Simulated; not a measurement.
# Ba2YBr6Re, r2SCAN: a self-consistent calculation at fixed positions

Program: an electronic-structure code (development build), plane waves with its own PAW datasets. The cell is a known structure type with other elements put in, at an estimated volume. It was generated, and needn't be a real material.

## Input

Lengths are in Å, energies in eV and positions fractional. Keys for the starting density, mixing and convergence are left out.

```yaml
crystal:
  lattice:
    - [0.0, 5.13790301, 5.13790301]
    - [5.13790301, 0.0, 5.13790301]
    - [5.13790301, 5.13790301, 0.0]
  atoms:
    - { symbol: Ba, position: [0.25, 0.25, 0.25] }
    - { symbol: Ba, position: [0.75, 0.75, 0.75] }
    - { symbol: "Y", position: [0.5, 0.5, 0.5] }
    - { symbol: Br, position: [0.75, 0.25, 0.25] }
    - { symbol: Br, position: [0.25, 0.75, 0.25] }
    - { symbol: Br, position: [0.25, 0.75, 0.75] }
    - { symbol: Br, position: [0.75, 0.25, 0.75] }
    - { symbol: Br, position: [0.25, 0.25, 0.75] }
    - { symbol: Br, position: [0.75, 0.75, 0.25] }
    - { symbol: Re, position: [0.0, 0.0, 0.0] }
kpoints:
  mp_grid: { grid: [3, 3, 3], shift: [0.0, 0.0, 0.0] }
magnetization:
  spin_polarized: false
scf:
  occupations: { method: fermi_dirac }
  lower_state_search: "off"
hamiltonian:
  pseudopotentials: { kind: paw }
  xc: r2scan
basis:
  ecutwfc: 500
```

## Result

- Free energy: -43436.2112 eV per cell, -4343.6211 eV per atom (its zero depends on the PAW datasets)
- Energy extrapolated to zero smearing: -43436.0715 eV per cell
- Valence electrons: 88
- k-points at the start of the run: 4
- Spin: not polarised

Electrons near each atom are the smooth valence density's integral over a sphere (radii in Å: Ba 1.40, Y 1.40, Br 1.40, Re 1.40). The spheres may overlap, only waves up to 11 Å⁻¹ are summed, and the values aren't ionic charges.

| Atom | Electrons |
|---|---|
| Ba 1 | 7.32 |
| Ba 2 | 7.32 |
| Y 3 | 9.36 |
| Br 4 | 6.30 |
| Br 5 | 6.30 |
| Br 6 | 6.30 |
| Br 7 | 6.30 |
| Br 8 | 6.30 |
| Br 9 | 6.30 |
| Re 10 | 13.75 |

Long-wave Fourier components of the smooth valence density, as its integral over the cell times exp(-iG·r), in electrons:

| h k l | d, Å | Re | Im |
|---|---|---|---|
| 0 0 1 | 5.933 | 4.00 | 0.00 |
| 0 1 0 | 5.933 | 4.00 | 0.00 |
| 1 0 0 | 5.933 | 4.00 | 0.00 |
| 1 1 1 | 5.933 | 4.00 | 0.00 |
| 0 1 1 | 5.138 | 17.8 | 0.00 |
| 1 0 1 | 5.138 | 17.8 | 0.00 |
| 1 1 0 | 5.138 | 17.8 | 0.00 |
| 0 1 -1 | 3.633 | 17.7 | 0.00 |
| 1 0 -1 | 3.633 | 17.7 | 0.00 |
| 1 1 2 | 3.633 | 17.7 | 0.00 |
| 1 2 1 | 3.633 | 17.7 | 0.00 |
| 1 -1 0 | 3.633 | 17.7 | 0.00 |
| 2 1 1 | 3.633 | 17.7 | 0.00 |
| 0 1 2 | 3.098 | 3.16 | 0.00 |

This state isn't known to be the ground state.
